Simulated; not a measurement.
# Cs2Au2S2, r2SCAN: a self-consistent calculation at fixed positions

Program: an electronic-structure code (development build), plane waves with its own PAW datasets. The cell is a known structure type with other elements put in, at an estimated volume. It was generated, and needn't be a real material.

## Input

Lengths are in Å, energies in eV and positions fractional. Keys for the starting density, mixing and convergence are left out.

```yaml
crystal:
  lattice:
    - [3.347871, 4.094195, 0.0]
    - [3.347871, -4.094195, 0.0]
    - [0.0, 0.0, -6.652374]
  atoms:
    - { symbol: Cs, position: [0.3753, 0.6247, 0.75] }
    - { symbol: Cs, position: [0.6247, 0.3753, 0.25] }
    - { symbol: Au, position: [0.0, 0.0, 0.0] }
    - { symbol: Au, position: [0.0, 0.0, 0.5] }
    - { symbol: S, position: [0.8, 0.2, 0.75] }
    - { symbol: S, position: [0.2, 0.8, 0.25] }
kpoints:
  mp_grid: { grid: [4, 4, 3], shift: [0.0, 0.0, 0.5] }
magnetization:
  spin_polarized: false
scf:
  occupations: { method: cold, width: 0.0422 }
  lower_state_search: "off"
hamiltonian:
  pseudopotentials: { kind: paw }
  xc: r2scan
basis:
  ecutwfc: 500
```

## Result

- Free energy: -39515.8143 eV per cell, -6585.9691 eV per atom (its zero depends on the PAW datasets)
- Energy extrapolated to zero smearing: -39515.8143 eV per cell
- Valence electrons: 68
- k-points at the start of the run: 14
- Spin: not polarised

Electrons near each atom are the smooth valence density's integral over a sphere (radii in Å: Cs 1.40, Au 1.40, S 1.32). The spheres may overlap, only waves up to 11 Å⁻¹ are summed, and the values aren't ionic charges.

| Atom | Electrons |
|---|---|
| Cs 1 | 6.70 |
| Cs 2 | 6.70 |
| Au 3 | 17.96 |
| Au 4 | 17.96 |
| S 5 | 5.47 |
| S 6 | 5.47 |

Long-wave Fourier components of the smooth valence density, as its integral over the cell times exp(-iG·r), in electrons:

| h k l | d, Å | Re | Im |
|---|---|---|---|
| 0 1 0 | 5.183 | 26.5 | 0.00 |
| 1 0 0 | 5.183 | 26.5 | 0.00 |
| 1 -1 0 | 4.094 | 22.5 | 0.00 |
| 0 1 1 | 4.089 | 0.72 | 0.00 |
| 0 1 -1 | 4.089 | -0.72 | 0.00 |
| 1 0 1 | 4.089 | -0.72 | 0.00 |
| 1 0 -1 | 4.089 | 0.72 | 0.00 |
| 1 -1 1 | 3.487 | -11.6 | 0.00 |
| 1 -1 -1 | 3.487 | 11.6 | 0.00 |
| 1 1 0 | 3.348 | 38.8 | 0.00 |
| 0 0 2 | 3.326 | 11.9 | 0.00 |
| 0 1 2 | 2.799 | 24.3 | 0.00 |
| 0 1 -2 | 2.799 | 24.3 | 0.00 |
| 1 0 2 | 2.799 | 24.3 | 0.00 |

This state isn't known to be the ground state.
